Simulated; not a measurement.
# Sr4Cl2Cd6, PBE: a self-consistent calculation at fixed positions

Program: an electronic-structure code (development build), plane waves with its own PAW datasets. The cell is a slab in vacuum. It was generated, and needn't be a real material.

## Input

Lengths are in Å, energies in eV and positions fractional. Keys for the starting density, mixing and convergence are left out.

```yaml
crystal:
  lattice:
    - [7.09264, 0.0, 0.0]
    - [3.500949, -7.197955, 0.0]
    - [0.0, 0.0, 18.746215]
  atoms:
    - { symbol: Sr, position: [0.671964, 0.978868, 0.332798] }
    - { symbol: Sr, position: [0.955796, 0.352134, 0.294732] }
    - { symbol: Sr, position: [0.285691, 0.778563, 0.204178] }
    - { symbol: Sr, position: [0.998273, 0.381312, 0.074419] }
    - { symbol: Cl, position: [0.524846, 0.278486, 0.15957] }
    - { symbol: Cl, position: [0.774946, 0.874397, 0.113679] }
    - { symbol: Cd, position: [0.404482, 0.383249, 0.258047] }
    - { symbol: Cd, position: [0.901786, 0.76465, 0.012743] }
    - { symbol: Cd, position: [0.425494, 0.057173, 0.111253] }
    - { symbol: Cd, position: [0.885885, 0.092391, 0.164468] }
    - { symbol: Cd, position: [0.485649, 0.468634, 0.087175] }
    - { symbol: Cd, position: [0.791861, 0.68133, 0.196062] }
kpoints:
  mp_grid: { grid: [3, 3, 1], shift: [0.0, 0.5, 0.0] }
magnetization:
  spin_polarized: false
scf:
  occupations: { method: fermi_dirac }
  lower_state_search: "off"
hamiltonian:
  pseudopotentials: { kind: paw }
  xc: pbe
basis:
  ecutwfc: 420
```

## Result

- Free energy: -65851.7537 eV per cell, -5487.6461 eV per atom (its zero depends on the PAW datasets)
- Energy extrapolated to zero smearing: -65851.6354 eV per cell
- Valence electrons: 174
- k-points at the start of the run: 5
- Spin: not polarised

Electrons near each atom are the smooth valence density's integral over a sphere (radii in Å: Sr 1.40, Cl 1.28, Cd 1.40). The spheres may overlap, only waves up to 11 Å⁻¹ are summed, and the values aren't ionic charges.

| Atom | Electrons |
|---|---|
| Sr 1 | 7.96 |
| Sr 2 | 8.00 |
| Sr 3 | 8.06 |
| Sr 4 | 8.05 |
| Cl 5 | 7.19 |
| Cl 6 | 6.86 |
| Cd 7 | 19.14 |
| Cd 8 | 18.99 |
| Cd 9 | 19.03 |
| Cd 10 | 19.02 |
| Cd 11 | 19.24 |
| Cd 12 | 19.07 |

Long-wave Fourier components of the smooth valence density, as its integral over the cell times exp(-iG·r), in electrons:

| h k l | d, Å | Re | Im |
|---|---|---|---|
| 0 0 1 | 18.746 | 80.3 | -122 |
| 0 0 2 | 9.373 | -28.5 | -77.5 |
| 0 1 0 | 7.198 | -3.51 | -1.95 |
| 0 1 1 | 6.720 | -11.6 | 13.1 |
| 0 1 -1 | 6.720 | 12.6 | 6.99 |
| 1 0 0 | 6.378 | -10.9 | 27.8 |
| 1 1 0 | 6.346 | -12.7 | 36.4 |
| 0 0 3 | 6.249 | -23.4 | -13.8 |
| 1 0 1 | 6.038 | 16.4 | 29.3 |
| 1 0 -1 | 6.038 | -16.1 | -1.75 |
| 1 1 1 | 6.011 | 13.3 | 20.5 |
| 1 1 -1 | 6.011 | -26.5 | 13.9 |
| 0 1 2 | 5.709 | 2.33 | 10.8 |
| 0 1 -2 | 5.709 | 7.34 | 23.2 |

This state isn't known to be the ground state.
